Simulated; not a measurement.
# As8La6, r2SCAN: a self-consistent calculation at fixed positions

Program: an electronic-structure code (development build), plane waves with its own PAW datasets. The cell is a known structure type with other elements put in, then strained and with its atoms displaced. It was generated, and needn't be a real material.

## Input

Lengths are in Å, energies in eV and positions fractional. Keys for the starting density, mixing and convergence are left out.

```yaml
crystal:
  lattice:
    - [-7.315729, 0.26842, 2.951542]
    - [0.044801, 0.181069, 6.014448]
    - [-0.192045, 9.088735, 3.278524]
  atoms:
    - { symbol: As, position: [0.816799, 0.844649, 0.968042] }
    - { symbol: As, position: [0.164345, 0.64761, 0.022145] }
    - { symbol: As, position: [0.615581, 0.963363, 0.479196] }
    - { symbol: As, position: [0.345881, 0.071307, 0.51367] }
    - { symbol: As, position: [0.330959, 0.382482, 0.857976] }
    - { symbol: As, position: [0.696805, 0.600764, 0.176878] }
    - { symbol: As, position: [0.201174, 0.955861, 0.355322] }
    - { symbol: As, position: [0.838333, 0.477242, 0.654773] }
    - { symbol: La, position: [0.981309, 0.224853, 0.016181] }
    - { symbol: La, position: [0.500587, 0.508207, 0.468889] }
    - { symbol: La, position: [0.493782, 0.15474, 0.152311] }
    - { symbol: La, position: [0.493359, 0.81169, 0.835615] }
    - { symbol: La, position: [0.005588, 0.862482, 0.679161] }
    - { symbol: La, position: [0.034299, 0.546076, 0.312954] }
kpoints:
  mp_grid: { grid: [3, 4, 2], shift: [0.5, 0.5, 0.5] }
magnetization:
  spin_polarized: false
scf:
  occupations: { method: fermi_dirac, width: 0.0699 }
  lower_state_search: "off"
hamiltonian:
  pseudopotentials: { kind: paw }
  xc: r2scan
basis:
  ecutwfc: 500
```

## Result

- Free energy: -76518.8062 eV per cell, -5465.6290 eV per atom (its zero depends on the PAW datasets)
- Energy extrapolated to zero smearing: -76518.7381 eV per cell
- Valence electrons: 186
- k-points at the start of the run: 12
- Spin: not polarised

Electrons near each atom are the smooth valence density's integral over a sphere (radii in Å: As 1.40, La 1.40). The spheres may overlap, only waves up to 11 Å⁻¹ are summed, and the values aren't ionic charges.

| Atom | Electrons |
|---|---|
| As 1 | 14.30 |
| As 2 | 14.28 |
| As 3 | 14.65 |
| As 4 | 14.72 |
| As 5 | 14.15 |
| As 6 | 14.31 |
| As 7 | 14.25 |
| As 8 | 13.98 |
| La 9 | 8.15 |
| La 10 | 8.23 |
| La 11 | 8.24 |
| La 12 | 8.16 |
| La 13 | 8.16 |
| La 14 | 8.23 |

Long-wave Fourier components of the smooth valence density, as its integral over the cell times exp(-iG·r), in electrons:

| h k l | d, Å | Re | Im |
|---|---|---|---|
| 0 0 1 | 8.978 | 1.02 | -3.50 |
| 1 0 0 | 7.331 | -5.53 | -3.81 |
| 1 0 1 | 5.819 | 15.3 | 6.48 |
| 1 0 -1 | 5.548 | 19.5 | 0.92 |
| 0 1 1 | 5.397 | -19.5 | 3.77 |
| 1 1 1 | 5.394 | -3.54 | 28.5 |
| 0 1 0 | 5.282 | 1.58 | 20.7 |
| 1 1 0 | 5.173 | -28.3 | 0.66 |
| 0 0 2 | 4.489 | 27.8 | 5.64 |
| 1 1 2 | 4.219 | -22.7 | 23.9 |
| 0 1 2 | 4.165 | 22.4 | 18.6 |
| 0 1 -1 | 4.011 | -27.3 | 16.1 |
| 1 1 -1 | 3.917 | 17.9 | 28.3 |
| 1 0 2 | 3.914 | 21.9 | -14.7 |

This state isn't known to be the ground state.
